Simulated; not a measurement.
# Ti2Gd2Si2, a composed functional: a self-consistent calculation at fixed positions

Program: an electronic-structure code (development build), plane waves with its own PAW datasets. The cell is disordered. It was generated, and needn't be a real material.

## Input

Lengths are in Å, energies in eV and positions fractional. Keys for the starting density, mixing and convergence are left out.

```yaml
crystal:
  lattice:
    - [4.815993, 0.013076, 0.082115]
    - [-1.153956, 5.022551, -0.410775]
    - [0.681429, 0.364936, 5.697359]
  atoms:
    - { symbol: Ti, position: [0.100653, 0.786242, 0.193346] }
    - { symbol: Ti, position: [0.294664, 0.515906, 0.546481] }
    - { symbol: Gd, position: [0.976786, 0.955223, 0.713694] }
    - { symbol: Gd, position: [0.663394, 0.147104, 0.300492] }
    - { symbol: Si, position: [0.190975, 0.330255, 0.040598] }
    - { symbol: Si, position: [0.626084, 0.599417, 0.035347] }
kpoints:
  mp_grid: { grid: [4, 4, 3], shift: [0.5, 0.5, 0.0] }
magnetization:
  spin_polarized: false
scf:
  occupations: { method: fermi_dirac }
  lower_state_search: "off"
hamiltonian:
  pseudopotentials: { kind: paw }
  xc:
    exchange: { pbe: { weight: 1.0, kappa: 0.91, mu: 0.2427 } }
    correlation: pbe
basis:
  ecutwfc: 420
```

## Result

- Free energy: -25005.4563 eV per cell, -4167.5761 eV per atom (its zero depends on the PAW datasets)
- Energy extrapolated to zero smearing: -25004.6653 eV per cell
- Valence electrons: 68
- k-points at the start of the run: 24
- Spin: not polarised

Electrons near each atom are the smooth valence density's integral over a sphere (radii in Å: Ti 1.40, Gd 1.40, Si 1.40). The spheres may overlap, only waves up to 11 Å⁻¹ are summed, and the values aren't ionic charges.

| Atom | Electrons |
|---|---|
| Ti 1 | 10.89 |
| Ti 2 | 10.63 |
| Gd 3 | 16.00 |
| Gd 4 | 15.98 |
| Si 5 | 3.54 |
| Si 6 | 3.46 |

Long-wave Fourier components of the smooth valence density, as its integral over the cell times exp(-iG·r), in electrons:

| h k l | d, Å | Re | Im |
|---|---|---|---|
| 0 0 1 | 5.696 | -8.74 | -7.73 |
| 0 1 0 | 5.040 | 11.6 | 2.31 |
| 1 0 0 | 4.657 | 10.9 | -1.31 |
| 1 -1 0 | 3.867 | 1.23 | 1.18 |
| 1 0 1 | 3.858 | 9.24 | 13.3 |
| 0 1 -1 | 3.801 | 6.92 | 2.98 |
| 0 1 1 | 3.749 | -3.93 | 4.68 |
| 1 0 -1 | 3.397 | -2.37 | -8.30 |
| 1 -1 1 | 3.391 | -5.17 | 15.9 |
| 1 1 0 | 3.100 | 21.1 | 25.2 |
| 1 -1 -1 | 3.037 | 6.27 | -31.6 |
| 0 0 2 | 2.848 | -14.9 | -7.58 |
| 1 1 1 | 2.816 | 2.42 | -7.73 |
| 1 1 -1 | 2.638 | -10.8 | -9.54 |

This state isn't known to be the ground state.
